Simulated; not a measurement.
# Se2ErRb, PBE: a self-consistent calculation at fixed positions

Program: an electronic-structure code (development build), plane waves with its own PAW datasets. The cell matches entry 4318777 of the Crystallography Open Database, at 1.044 times its volume per atom.

## Input

Lengths are in Å, energies in eV and positions fractional. Keys for the starting density, mixing and convergence are left out.

```yaml
crystal:
  lattice:
    - [4.213594, 0.0, 0.0]
    - [-2.106797, 3.649083, 0.0]
    - [0.0, -2.432719, 7.971219]
  atoms:
    - { symbol: Se, position: [0.2322, 0.4644, 0.6966] }
    - { symbol: Se, position: [0.7678, 0.5356, 0.3034] }
    - { symbol: Er, position: [0.5, 0.0, 0.5] }
    - { symbol: Rb, position: [0.0, 0.0, 0.0] }
kpoints:
  mp_grid: { grid: [5, 5, 3], shift: [0.0, 0.0, 0.0] }
magnetization:
  spin_polarized: false
scf:
  occupations: { method: fermi_dirac }
  lower_state_search: "off"
hamiltonian:
  pseudopotentials: { kind: paw }
  xc: pbe
basis:
  ecutwfc: 420
```

## Result

- Free energy: -26297.8207 eV per cell, -6574.4552 eV per atom (its zero depends on the PAW datasets)
- Energy extrapolated to zero smearing: -26297.5298 eV per cell
- Valence electrons: 63
- k-points at the start of the run: 24
- Spin: not polarised

Electrons near each atom are the smooth valence density's integral over a sphere (radii in Å: Se 1.40, Er 1.40, Rb 1.40). The spheres may overlap, only waves up to 11 Å⁻¹ are summed, and the values aren't ionic charges.

| Atom | Electrons |
|---|---|
| Se 1 | 15.06 |
| Se 2 | 15.06 |
| Er 3 | 19.90 |
| Rb 4 | 7.43 |

Long-wave Fourier components of the smooth valence density, as its integral over the cell times exp(-iG·r), in electrons:

| h k l | d, Å | Re | Im |
|---|---|---|---|
| 0 0 1 | 7.971 | -22.5 | 0.00 |
| 0 0 2 | 3.986 | 2.32 | 0.00 |
| 0 1 -1 | 3.607 | -8.21 | 0.00 |
| 1 0 0 | 3.607 | -8.21 | 0.00 |
| 1 -1 0 | 3.607 | -8.21 | 0.00 |
| 0 1 0 | 3.490 | -2.58 | 0.00 |
| 1 0 -1 | 3.490 | -2.58 | 0.00 |
| 1 -1 1 | 3.490 | -2.58 | 0.00 |
| 0 1 -2 | 3.115 | 39.4 | 0.00 |
| 1 0 1 | 3.115 | 39.4 | 0.00 |
| 1 -1 -1 | 3.115 | 39.4 | 0.00 |
| 0 1 1 | 2.901 | 1.12 | 0.00 |
| 1 0 -2 | 2.901 | 1.12 | 0.00 |
| 1 -1 2 | 2.901 | 1.12 | 0.00 |

This state isn't known to be the ground state.
